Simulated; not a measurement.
# Zn2AgPd, r2SCAN: a self-consistent calculation at fixed positions

Program: an electronic-structure code (development build), plane waves with its own PAW datasets. The cell is a known structure type with other elements put in, then strained and with its atoms displaced. It was generated, and needn't be a real material.

## Input

Lengths are in Å, energies in eV and positions fractional. Keys for the starting density, mixing and convergence are left out.

```yaml
crystal:
  lattice:
    - [0.003436, 3.118694, 3.111677]
    - [3.118416, -0.019675, 3.134788]
    - [3.060389, 3.083778, 0.038352]
  atoms:
    - { symbol: Zn, position: [0.228753, 0.298403, 0.243523] }
    - { symbol: Zn, position: [0.697665, 0.854984, 0.797067] }
    - { symbol: Ag, position: [0.082797, 0.98712, 0.937115] }
    - { symbol: Pd, position: [0.403535, 0.462862, 0.536142] }
kpoints:
  mp_grid: { grid: [5, 5, 5], shift: [0.0, 0.5, 0.5] }
magnetization:
  spin_polarized: false
scf:
  occupations: { method: fermi_dirac }
  lower_state_search: "off"
hamiltonian:
  pseudopotentials: { kind: paw }
  xc: r2scan
basis:
  ecutwfc: 500
```

## Result

- Free energy: -21240.4359 eV per cell, -5310.1090 eV per atom (its zero depends on the PAW datasets)
- Energy extrapolated to zero smearing: -21240.4216 eV per cell
- Valence electrons: 61
- k-points at the start of the run: 63
- Spin: not polarised

Electrons near each atom are the smooth valence density's integral over a sphere (radii in Å: Zn 1.40, Ag 1.40, Pd 1.40). The spheres may overlap, only waves up to 11 Å⁻¹ are summed, and the values aren't ionic charges.

| Atom | Electrons |
|---|---|
| Zn 1 | 11.62 |
| Zn 2 | 11.77 |
| Ag 3 | 18.50 |
| Pd 4 | 17.64 |

Long-wave Fourier components of the smooth valence density, as its integral over the cell times exp(-iG·r), in electrons:

| h k l | d, Å | Re | Im |
|---|---|---|---|
| 0 1 0 | 3.619 | 4.13 | -3.48 |
| 1 1 1 | 3.589 | -0.89 | -6.58 |
| 1 0 0 | 3.583 | -0.35 | -15.0 |
| 0 0 1 | 3.530 | 3.21 | 7.98 |
| 1 0 1 | 3.111 | 6.94 | 1.05 |
| 1 1 0 | 3.104 | 3.07 | 7.74 |
| 0 1 1 | 3.087 | 10.2 | 15.3 |
| 1 -1 0 | 2.211 | 25.7 | 6.41 |
| 1 2 1 | 2.211 | 23.2 | -2.81 |
| 2 1 1 | 2.203 | 24.3 | 0.90 |
| 0 1 -1 | 2.191 | 29.3 | -3.91 |
| 1 1 2 | 2.172 | 27.3 | 0.25 |
| 1 0 -1 | 2.167 | 23.5 | 3.41 |
| 1 -1 1 | 1.884 | -0.26 | -3.31 |

This state isn't known to be the ground state.
